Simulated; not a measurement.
# O8NbCs3, a composed functional: a self-consistent calculation at fixed positions

Program: an electronic-structure code (development build), plane waves with its own PAW datasets. The cell is a known structure type with other elements put in, then strained and with its atoms displaced. It was generated, and needn't be a real material.

## Input

Lengths are in Å, energies in eV and positions fractional. Keys for the starting density, mixing and convergence are left out.

```yaml
crystal:
  lattice:
    - [-3.520893, 3.526171, 3.923008]
    - [3.700523, -3.622331, 4.164282]
    - [3.456058, 3.557496, -4.007133]
  atoms:
    - { symbol: O, position: [0.334124, 0.336704, 0.264703] }
    - { symbol: O, position: [0.662345, 0.937756, 0.988121] }
    - { symbol: O, position: [0.081787, 0.079356, 0.728505] }
    - { symbol: O, position: [0.932108, 0.663265, 0.002732] }
    - { symbol: Nb, position: [0.006651, 0.006493, 0.006737] }
    - { symbol: Cs, position: [0.488296, 0.50562, 0.997845] }
    - { symbol: O, position: [0.26742, 0.269941, 0.44737] }
    - { symbol: O, position: [0.735442, 0.16741, 0.996876] }
    - { symbol: O, position: [0.856071, 0.859831, 0.583377] }
    - { symbol: O, position: [0.140659, 0.715809, 0.985506] }
    - { symbol: Cs, position: [0.759039, 0.246458, 0.491627] }
    - { symbol: Cs, position: [0.257506, 0.756161, 0.495809] }
kpoints:
  mp_grid: { grid: [4, 4, 4], shift: [0.0, 0.5, 0.5] }
magnetization:
  spin_polarized: false
scf:
  occupations: { method: cold, width: 0.0309 }
  lower_state_search: "off"
hamiltonian:
  pseudopotentials: { kind: paw }
  xc:
    exchange: { pbe: { weight: 1.0, kappa: 0.553, mu: 0.2358 } }
    correlation: { pbe: { weight: 1.0, beta: 0.0675 } }
basis:
  ecutwfc: 420
```

## Result

- Free energy: -26117.4995 eV per cell, -2176.4583 eV per atom (its zero depends on the PAW datasets)
- Energy extrapolated to zero smearing: -26117.4995 eV per cell
- Valence electrons: 88
- k-points at the start of the run: 32
- Spin: not polarised

Electrons near each atom are the smooth valence density's integral over a sphere (radii in Å: O 0.95, Nb 1.40, Cs 1.40). The spheres may overlap, only waves up to 11 Å⁻¹ are summed, and the values aren't ionic charges.

| Atom | Electrons |
|---|---|
| O 1 | 5.59 |
| O 2 | 5.70 |
| O 3 | 5.73 |
| O 4 | 5.84 |
| Nb 5 | 11.36 |
| Cs 6 | 6.75 |
| O 7 | 5.54 |
| O 8 | 5.63 |
| O 9 | 5.71 |
| O 10 | 5.82 |
| Cs 11 | 6.75 |
| Cs 12 | 6.76 |

Long-wave Fourier components of the smooth valence density, as its integral over the cell times exp(-iG·r), in electrons:

| h k l | d, Å | Re | Im |
|---|---|---|---|
| 0 1 0 | 5.475 | 12.8 | -1.36 |
| 0 1 -1 | 5.388 | 11.0 | -0.01 |
| 1 0 0 | 5.265 | 13.7 | -1.27 |
| 1 0 -1 | 5.242 | 11.9 | 0.68 |
| 1 -1 0 | 5.076 | 14.2 | 1.13 |
| 0 0 1 | 4.988 | 14.3 | 1.05 |
| 1 1 -1 | 4.040 | 2.24 | 1.90 |
| 1 -1 -1 | 3.575 | 0.35 | -0.65 |
| 1 -1 1 | 3.541 | -0.05 | 0.03 |
| 0 2 -1 | 3.237 | 10.9 | -17.7 |
| 1 1 0 | 3.162 | 10.8 | 15.9 |
| 1 1 -2 | 3.118 | 11.1 | 15.5 |
| 2 0 -1 | 3.090 | 10.1 | -15.8 |
| 1 -2 0 | 3.039 | -0.02 | 15.3 |

This state isn't known to be the ground state.
